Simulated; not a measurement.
# Ag2N4Ni2, PBE +U: a self-consistent calculation at fixed positions

Program: an electronic-structure code (development build), plane waves with its own PAW datasets. The cell is a known structure type with other elements put in, at an estimated volume. It was generated, and needn't be a real material.

## Input

Lengths are in Å, energies in eV and positions fractional. Keys for the starting density, mixing and convergence are left out.

```yaml
crystal:
  lattice:
    - [3.03221291, 0.0, 0.0]
    - [-3.03221291, 5.25195046, 0.0]
    - [-1.51610646, 0.8753214, 6.18262709]
  atoms:
    - { symbol: Ag, position: [0.0, 0.0, 0.0] }
    - { symbol: Ag, position: [0.0, 0.5, 0.0] }
    - { symbol: "N", position: [0.1112, 0.4444, 0.3336] }
    - { symbol: "N", position: [0.1112, 0.9444, 0.3336] }
    - { symbol: "N", position: [0.8888, 0.0556, 0.6664] }
    - { symbol: "N", position: [0.8888, 0.5556, 0.6664] }
    - { symbol: Ni, position: [0.5, 0.25, 0.5] }
    - { symbol: Ni, position: [0.5, 0.75, 0.5] }
kpoints:
  mp_grid: { grid: [7, 4, 3], shift: [0.0, 0.0, 0.0] }
magnetization:
  spin_polarized: true
scf:
  occupations: { method: tetrahedron }
hamiltonian:
  pseudopotentials: { kind: paw }
  xc: pbe
  hubbard:
    projectors: all-electron-ortho-atomic
    sites:
      - { species: Ni, l: d, u_eff: 2.25 }
      - { species: "N", l: p, u_eff: 0.0 }
    v: [{ species: [Ni, "N"], l: [d, p], v: 1.38, r_cut: 2.437 }]
basis:
  ecutwfc: 420
```

## Result

- Free energy: -28389.1069 eV per cell, -3548.6384 eV per atom (its zero depends on the PAW datasets)
- Valence electrons: 94
- k-points at the start of the run: 43
- Spin: collinear, with every site's spin moment under 0.01 μB

Electrons near each atom are the smooth valence density's integral over a sphere (radii in Å: Ag 1.40, N 1.02, Ni 1.38). The spheres may overlap, only waves up to 11 Å⁻¹ are summed, and the values aren't ionic charges.

| Atom | Electrons |
|---|---|
| Ag 1 | 18.22 |
| Ag 2 | 18.22 |
| N 3 | 4.64 |
| N 4 | 4.64 |
| N 5 | 4.64 |
| N 6 | 4.64 |
| Ni 7 | 18.17 |
| Ni 8 | 18.17 |

Long-wave Fourier components of the smooth valence density, as its integral over the cell times exp(-iG·r), in electrons:

| h k l | d, Å | Re | Im |
|---|---|---|---|
| 0 0 1 | 6.183 | -8.34 | 0.00 |
| 0 0 2 | 3.091 | 46.2 | 0.00 |
| 0 2 0 | 2.600 | 6.23 | 0.00 |
| 1 0 0 | 2.600 | 6.23 | 0.00 |
| 1 -2 -1 | 2.600 | 6.23 | 0.00 |
| 0 2 1 | 2.527 | 48.3 | 0.00 |
| 1 0 -1 | 2.527 | 48.3 | 0.00 |
| 1 -2 0 | 2.527 | 48.3 | 0.00 |
| 0 2 -1 | 2.285 | 33.5 | 0.00 |
| 1 0 1 | 2.285 | 33.5 | 0.00 |
| 1 -2 -2 | 2.285 | 33.5 | 0.00 |
| 1 0 -2 | 2.143 | -12.1 | 0.00 |
| 1 -2 1 | 2.143 | -12.1 | 0.00 |
| 0 2 2 | 2.143 | -12.1 | 0.00 |

This state isn't known to be the ground state.
